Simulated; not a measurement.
# Sm2Se2, PBE +U: a self-consistent calculation at fixed positions

Program: an electronic-structure code (development build), plane waves with its own PAW datasets. The cell is a known structure type with other elements put in, at an estimated volume. It was generated, and needn't be a real material.

## Input

Lengths are in Å, energies in eV and positions fractional. Keys for the starting density, mixing and convergence are left out.

```yaml
crystal:
  lattice:
    - [6.12837083, 3.06418541, 3.06418541]
    - [3.06418541, 6.12837083, 3.06418541]
    - [3.06418541, 3.06418541, 6.12837083]
  symmetry: { detect: false, time_reversal: true }
  atoms:
    - { symbol: Sm, position: [0.0, 0.0, 0.0], spin: 6.0 }
    - { symbol: Sm, position: [0.5, 0.5, 0.5], spin: 6.0 }
    - { symbol: Se, position: [0.25, 0.25, 0.25] }
    - { symbol: Se, position: [0.75, 0.75, 0.75] }
kpoints:
  mp_grid: { grid: [5, 5, 5], shift: [0.0, 0.0, 0.0] }
magnetization:
  spin_polarized: true
scf:
  occupations: { method: gaussian, width: 0.0212 }
hamiltonian:
  pseudopotentials: { kind: paw }
  xc: pbe
  hubbard:
    projectors: all-electron-ortho-atomic
    sites: [{ species: Sm, l: f, u_eff: 6.33 }]
basis:
  ecutwfc: 420
```

## Result

- Free energy: -27434.2478 eV per cell, -6858.5619 eV per atom (its zero depends on the PAW datasets)
- Energy extrapolated to zero smearing: -27434.2478 eV per cell
- Valence electrons: 64
- k-points at the start of the run: 63
- Spin: collinear
- Total spin moment of the cell: about 12.0 μB

Electrons near each atom are the smooth valence density's integral over a sphere (radii in Å: Sm 1.40, Se 1.40). The spheres may overlap, only waves up to 11 Å⁻¹ are summed, and the values aren't ionic charges. The spin moments are the program's own, from other spheres that don't overlap.

| Atom | Electrons | Spin moment, μB |
|---|---|---|
| Sm 1 | 13.78 | 5.88 |
| Sm 2 | 13.78 | 5.88 |
| Se 3 | 15.14 | -0.06 |
| Se 4 | 15.14 | -0.06 |

Long-wave Fourier components of the smooth valence density, as its integral over the cell times exp(-iG·r), in electrons:

| h k l | d, Å | Re | Im |
|---|---|---|---|
| 0 1 1 | 3.538 | -3.84 | 0.00 |
| 1 0 1 | 3.538 | -3.84 | 0.00 |
| 1 1 0 | 3.538 | -3.84 | 0.00 |
| 2 2 2 | 3.538 | -3.84 | 0.00 |
| 1 1 2 | 3.064 | 40.3 | 0.00 |
| 1 2 1 | 3.064 | 40.3 | 0.00 |
| 2 1 1 | 3.064 | 40.3 | 0.00 |
| 0 1 -1 | 2.167 | 28.8 | 0.00 |
| 1 0 -1 | 2.167 | 28.8 | 0.00 |
| 1 -1 0 | 2.167 | 28.8 | 0.00 |
| 2 3 3 | 2.167 | 28.8 | 0.00 |
| 3 3 2 | 2.167 | 28.8 | 0.00 |
| 3 2 3 | 2.167 | 28.8 | 0.00 |
| 0 2 1 | 2.072 | 0.02 | 0.00 |

This state isn't known to be the ground state. An open f shell has many self-consistent states, and a run often ends in a higher one.
